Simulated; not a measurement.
# O3LaV, r2SCAN: a self-consistent calculation at fixed positions

Program: an electronic-structure code (development build), plane waves with its own PAW datasets. The cell is strained, with displaced atoms. It was generated, and needn't be a real material.

## Input

Lengths are in Å, energies in eV and positions fractional. Keys for the starting density, mixing and convergence are left out.

```yaml
crystal:
  lattice:
    - [3.978067, 0.017513, 0.002521]
    - [0.017513, 3.978469, 0.021272]
    - [0.002521, 0.021272, 3.994989]
  atoms:
    - { symbol: O, position: [0.461473, 0.440307, 0.029077] }
    - { symbol: O, position: [0.007716, 0.464489, 0.492025] }
    - { symbol: O, position: [0.533885, 0.893066, 0.460627] }
    - { symbol: La, position: [0.040404, 0.961524, 0.997847] }
    - { symbol: V, position: [0.512647, 0.432762, 0.458437] }
kpoints:
  mp_grid: { grid: [5, 5, 5], shift: [0.0, 0.5, 0.0] }
magnetization:
  spin_polarized: false
scf:
  occupations: { method: fermi_dirac }
  lower_state_search: "off"
hamiltonian:
  pseudopotentials: { kind: paw }
  xc: r2scan
basis:
  ecutwfc: 500
```

## Result

- Free energy: -10894.2509 eV per cell, -2178.8502 eV per atom (its zero depends on the PAW datasets)
- Energy extrapolated to zero smearing: -10894.1884 eV per cell
- Valence electrons: 42
- k-points at the start of the run: 63
- Spin: not polarised

Electrons near each atom are the smooth valence density's integral over a sphere (radii in Å: O 0.95, La 1.40, V 1.40). The spheres may overlap, only waves up to 11 Å⁻¹ are summed, and the values aren't ionic charges.

| Atom | Electrons |
|---|---|
| O 1 | 5.80 |
| O 2 | 5.72 |
| O 3 | 5.75 |
| La 4 | 8.09 |
| V 5 | 13.52 |

Long-wave Fourier components of the smooth valence density, as the integral over the cell of the density times exp(-iG·r), in electrons:

| h k l | d, Å | Re | Im |
|---|---|---|---|
| 0 0 1 | 3.995 | -8.72 | -4.94 |
| 0 1 0 | 3.978 | -9.02 | -2.43 |
| 1 0 0 | 3.978 | -8.96 | -1.12 |
| 0 1 1 | 2.834 | 6.92 | 2.79 |
| 1 1 0 | 2.825 | 6.39 | 2.44 |
| 1 0 1 | 2.821 | 6.91 | 0.47 |
| 1 0 -1 | 2.817 | 6.49 | -6.92 |
| 0 1 -1 | 2.804 | 7.86 | -1.29 |
| 1 -1 0 | 2.801 | 7.37 | -1.51 |
| 1 1 1 | 2.316 | 6.47 | 0.92 |
| 1 -1 -1 | 2.300 | 5.81 | -0.76 |
| 1 1 -1 | 2.298 | 5.31 | 3.25 |
| 1 -1 1 | 2.286 | 5.39 | -3.54 |
| 0 0 2 | 1.997 | 14.8 | 3.52 |

This state isn't known to be the ground state.
